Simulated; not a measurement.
# Ti4Cl4O4, PBE +U: a self-consistent calculation at fixed positions

Program: an electronic-structure code (development build), plane waves with its own PAW datasets. The cell is strained, with displaced atoms. It was generated, and needn't be a real material.

## Input

Lengths are in Å, energies in eV and positions fractional. Keys for the starting density, mixing and convergence are left out.

```yaml
crystal:
  lattice:
    - [3.8172, 3.417412, 0.076652]
    - [-3.835605, 3.438049, -0.015183]
    - [0.097287, 0.073016, 8.076185]
  atoms:
    - { symbol: Ti, position: [0.240832, 0.294881, 0.117817], spin: 1.0 }
    - { symbol: Ti, position: [0.761657, 0.778446, 0.099357], spin: 1.0 }
    - { symbol: Ti, position: [0.710719, 0.202584, 0.863118], spin: 1.0 }
    - { symbol: Ti, position: [0.270923, 0.758515, 0.879823], spin: 1.0 }
    - { symbol: Cl, position: [0.033743, 0.964092, 0.319966], spin: 0.0 }
    - { symbol: Cl, position: [0.487419, 0.536872, 0.325901], spin: 0.0 }
    - { symbol: Cl, position: [0.468046, 0.013238, 0.680626], spin: 0.0 }
    - { symbol: Cl, position: [0.057463, 0.516669, 0.690508], spin: 0.0 }
    - { symbol: O, position: [0.022612, 0.996758, 0.917941], spin: 0.0 }
    - { symbol: O, position: [0.478795, 0.511098, 0.924623], spin: 0.0 }
    - { symbol: O, position: [0.512205, 0.972425, 0.083632], spin: 0.0 }
    - { symbol: O, position: [0.999832, 0.503892, 0.038971], spin: 0.0 }
kpoints:
  mp_grid: { grid: [4, 4, 3], shift: [0.0, 0.5, 0.5] }
magnetization:
  spin_polarized: true
scf:
  occupations: { method: fermi_dirac, width: 0.0689 }
hamiltonian:
  pseudopotentials: { kind: paw }
  xc: pbe
  hubbard:
    projectors: all-electron-ortho-atomic
    sites:
      - { species: Ti, l: d, u_eff: 5.58 }
      - { species: O, l: p, u_eff: 3.22 }
basis:
  ecutwfc: 420
```

## Result

- Free energy: -16582.3782 eV per cell, -1381.8648 eV per atom (its zero depends on the PAW datasets)
- Energy extrapolated to zero smearing: -16582.3782 eV per cell
- Valence electrons: 100
- k-points at the start of the run: 24
- Spin: collinear
- Total spin moment of the cell: about 0.0 μB

Electrons near each atom are the smooth valence density's integral over a sphere (radii in Å: Ti 1.40, Cl 1.28, O 0.95). The spheres may overlap, only waves up to 11 Å⁻¹ are summed, and the values aren't ionic charges. The spin moments are the program's own, from other spheres that don't overlap.

| Atom | Electrons | Spin moment, μB |
|---|---|---|
| Ti 1 | 11.00 | -0.66 |
| Ti 2 | 11.64 | 0.59 |
| Ti 3 | 10.93 | -0.71 |
| Ti 4 | 11.98 | 0.59 |
| Cl 5 | 6.28 | 0.00 |
| Cl 6 | 6.28 | 0.00 |
| Cl 7 | 6.48 | 0.00 |
| Cl 8 | 6.35 | 0.00 |
| O 9 | 5.84 | 0.01 |
| O 10 | 5.87 | -0.01 |
| O 11 | 5.88 | -0.01 |
| O 12 | 5.86 | 0.02 |

Long-wave Fourier components of the smooth valence density, as its integral over the cell times exp(-iG·r), in electrons:

| h k l | d, Å | Re | Im |
|---|---|---|---|
| 0 0 1 | 8.073 | 42.0 | 3.42 |
| 0 1 0 | 5.120 | 2.21 | 5.03 |
| 1 0 0 | 5.091 | -2.57 | -6.03 |
| 1 0 1 | 4.365 | 0.62 | -1.03 |
| 0 1 -1 | 4.329 | -1.21 | 0.52 |
| 0 1 1 | 4.319 | 2.57 | 3.80 |
| 1 0 -1 | 4.250 | -1.32 | 2.16 |
| 0 0 2 | 4.037 | 3.14 | 2.95 |
| 1 -1 0 | 3.825 | -0.81 | 5.52 |
| 1 -1 1 | 3.490 | 1.99 | -22.7 |
| 1 1 0 | 3.427 | -0.41 | 6.55 |
| 1 -1 -1 | 3.425 | -1.34 | 31.7 |
| 1 0 2 | 3.209 | 2.34 | 0.39 |
| 1 1 1 | 3.175 | -4.14 | 16.8 |

This state isn't known to be the ground state.
